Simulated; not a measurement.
# CsCd4As3Sb3Ti2Al, r2SCAN: a self-consistent calculation at fixed positions

Program: an electronic-structure code (development build), plane waves with its own PAW datasets. The cell is a stack of two films. It was generated, and needn't be a real material.

## Input

Lengths are in Å, energies in eV and positions fractional. Keys for the starting density, mixing and convergence are left out.

```yaml
crystal:
  lattice:
    - [9.756008, -0.012268, -0.035214]
    - [0.005318, -4.179769, 0.003599]
    - [-0.033273, -0.007846, 9.161425]
  atoms:
    - { symbol: Cs, position: [0.193384, 0.656336, 0.421229] }
    - { symbol: Cd, position: [0.855808, 0.143966, 0.448121] }
    - { symbol: Cd, position: [0.864442, 0.660067, 0.151231] }
    - { symbol: Cd, position: [0.541926, 0.114429, 0.421899] }
    - { symbol: Cd, position: [0.570342, 0.66444, 0.151262] }
    - { symbol: As, position: [0.009361, 0.160281, 0.160502] }
    - { symbol: As, position: [0.396622, 0.15868, 0.150367] }
    - { symbol: As, position: [0.708199, 0.692105, 0.409047] }
    - { symbol: Sb, position: [0.400985, 0.965817, 0.696815] }
    - { symbol: Sb, position: [0.636642, 0.389244, 0.873382] }
    - { symbol: Ti, position: [0.746357, 0.924674, 0.707232] }
    - { symbol: Ti, position: [0.292358, 0.362317, 0.881025] }
    - { symbol: Sb, position: [0.014948, 0.85709, 0.874108] }
    - { symbol: Al, position: [0.032386, 0.355225, 0.694614] }
kpoints:
  mp_grid: { grid: [2, 4, 2], shift: [0.0, 0.5, 0.0] }
magnetization:
  spin_polarized: false
scf:
  occupations: { method: fermi_dirac }
  lower_state_search: "off"
hamiltonian:
  pseudopotentials: { kind: paw }
  xc: r2scan
basis:
  ecutwfc: 500
```

## Result

- Free energy: -78397.3413 eV per cell, -5599.8101 eV per atom (its zero depends on the PAW datasets)
- Energy extrapolated to zero smearing: -78397.2327 eV per cell
- Valence electrons: 206
- k-points at the start of the run: 8
- Spin: not polarised

Electrons near each atom are the smooth valence density's integral over a sphere (radii in Å: Cs 1.40, Cd 1.40, As 1.40, Sb 1.40, Ti 1.40, Al 1.40). The spheres may overlap, only waves up to 11 Å⁻¹ are summed, and the values aren't ionic charges.

| Atom | Electrons |
|---|---|
| Cs 1 | 6.72 |
| Cd 2 | 18.90 |
| Cd 3 | 18.87 |
| Cd 4 | 18.81 |
| Cd 5 | 18.81 |
| As 6 | 14.07 |
| As 7 | 14.01 |
| As 8 | 14.39 |
| Sb 9 | 13.14 |
| Sb 10 | 13.10 |
| Ti 11 | 10.59 |
| Ti 12 | 10.50 |
| Sb 13 | 13.14 |
| Al 14 | 1.96 |

Long-wave Fourier components of the smooth valence density, as its integral over the cell times exp(-iG·r), in electrons:

| h k l | d, Å | Re | Im |
|---|---|---|---|
| 1 0 0 | 9.756 | -16.8 | 40.5 |
| 0 0 1 | 9.161 | 3.94 | -27.1 |
| 1 0 -1 | 6.702 | -11.0 | -16.5 |
| 1 0 1 | 6.654 | 27.1 | -18.1 |
| 2 0 0 | 4.878 | 17.3 | 13.4 |
| 0 0 2 | 4.581 | -7.73 | 4.63 |
| 2 0 -1 | 4.319 | 13.8 | 19.4 |
| 2 0 1 | 4.293 | 23.0 | -20.9 |
| 0 1 0 | 4.180 | 21.9 | -0.69 |
| 1 0 -2 | 4.158 | 10.2 | 8.02 |
| 1 0 2 | 4.135 | -1.93 | 8.17 |
| 1 1 0 | 3.845 | -18.0 | 2.23 |
| 1 -1 0 | 3.838 | 21.7 | -11.7 |
| 0 1 1 | 3.805 | -23.7 | 16.4 |

This state isn't known to be the ground state.
